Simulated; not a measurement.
# Sb2Te2Se, a composed functional: a self-consistent calculation at fixed positions

Program: an electronic-structure code (development build), plane waves with its own PAW datasets. The cell is a slab in vacuum. It was generated, and needn't be a real material.

## Input

Lengths are in Å, energies in eV and positions fractional. Keys for the starting density, mixing and convergence are left out.

```yaml
crystal:
  lattice:
    - [10.387192, 0.0, 0.0]
    - [0.108943, 4.379738, 0.0]
    - [0.0, 0.0, 19.64494867]
  atoms:
    - { symbol: Sb, position: [0.095872, 0.002472, 0.5673188] }
    - { symbol: Sb, position: [0.783614, 0.435669, 0.4707049] }
    - { symbol: Te, position: [0.308623, 0.470563, 0.52825579] }
    - { symbol: Te, position: [0.599484, 0.930543, 0.50933815] }
    - { symbol: Se, position: [0.997067, 0.969027, 0.4326812] }
kpoints:
  mp_grid: { grid: [2, 4, 1], shift: [0.0, 0.5, 0.0] }
magnetization:
  spin_polarized: false
scf:
  occupations: { method: gaussian, width: 0.138 }
  lower_state_search: "off"
hamiltonian:
  pseudopotentials: { kind: paw }
  xc: { exchange: r2scan, correlation: pbe }
efield:
  axis: 3
  dipole_correction: true
basis:
  ecutwfc: 500
```

## Result

- Free energy: -32461.0484 eV per cell, -6492.2097 eV per atom (its zero depends on the PAW datasets)
- Energy extrapolated to zero smearing: -32461.0101 eV per cell
- Valence electrons: 78
- k-points at the start of the run: 4
- Spin: not polarised

Electrons near each atom are the smooth valence density's integral over a sphere (radii in Å: Sb 1.40, Te 1.40, Se 1.40). The spheres may overlap, only waves up to 11 Å⁻¹ are summed, and the values aren't ionic charges.

| Atom | Electrons |
|---|---|
| Sb 1 | 12.73 |
| Sb 2 | 12.75 |
| Te 3 | 13.87 |
| Te 4 | 13.94 |
| Se 5 | 14.76 |

Long-wave Fourier components of the smooth valence density, as the integral over the cell of the density times exp(-iG·r), in electrons:

| h k l | d, Å | Re | Im |
|---|---|---|---|
| 0 0 1 | 19.645 | -73.7 | 0.52 |
| 1 0 0 | 10.384 | 12.2 | 0.74 |
| 0 0 2 | 9.822 | 61.7 | -0.92 |
| 1 0 1 | 9.180 | -2.09 | -5.23 |
| 1 0 -1 | 9.180 | -17.5 | 2.46 |
| 1 0 2 | 7.136 | -10.7 | 10.3 |
| 1 0 -2 | 7.136 | 17.5 | -4.06 |
| 0 0 3 | 6.548 | -45.1 | 1.18 |
| 1 0 3 | 5.539 | 23.4 | -14.8 |
| 1 0 -3 | 5.539 | -13.0 | 4.20 |
| 2 0 0 | 5.192 | 1.54 | -9.46 |
| 2 0 1 | 5.020 | 4.47 | 5.25 |
| 2 0 -1 | 5.020 | -5.10 | 12.0 |
| 0 0 4 | 4.911 | 27.6 | -1.42 |

This state isn't known to be the ground state.
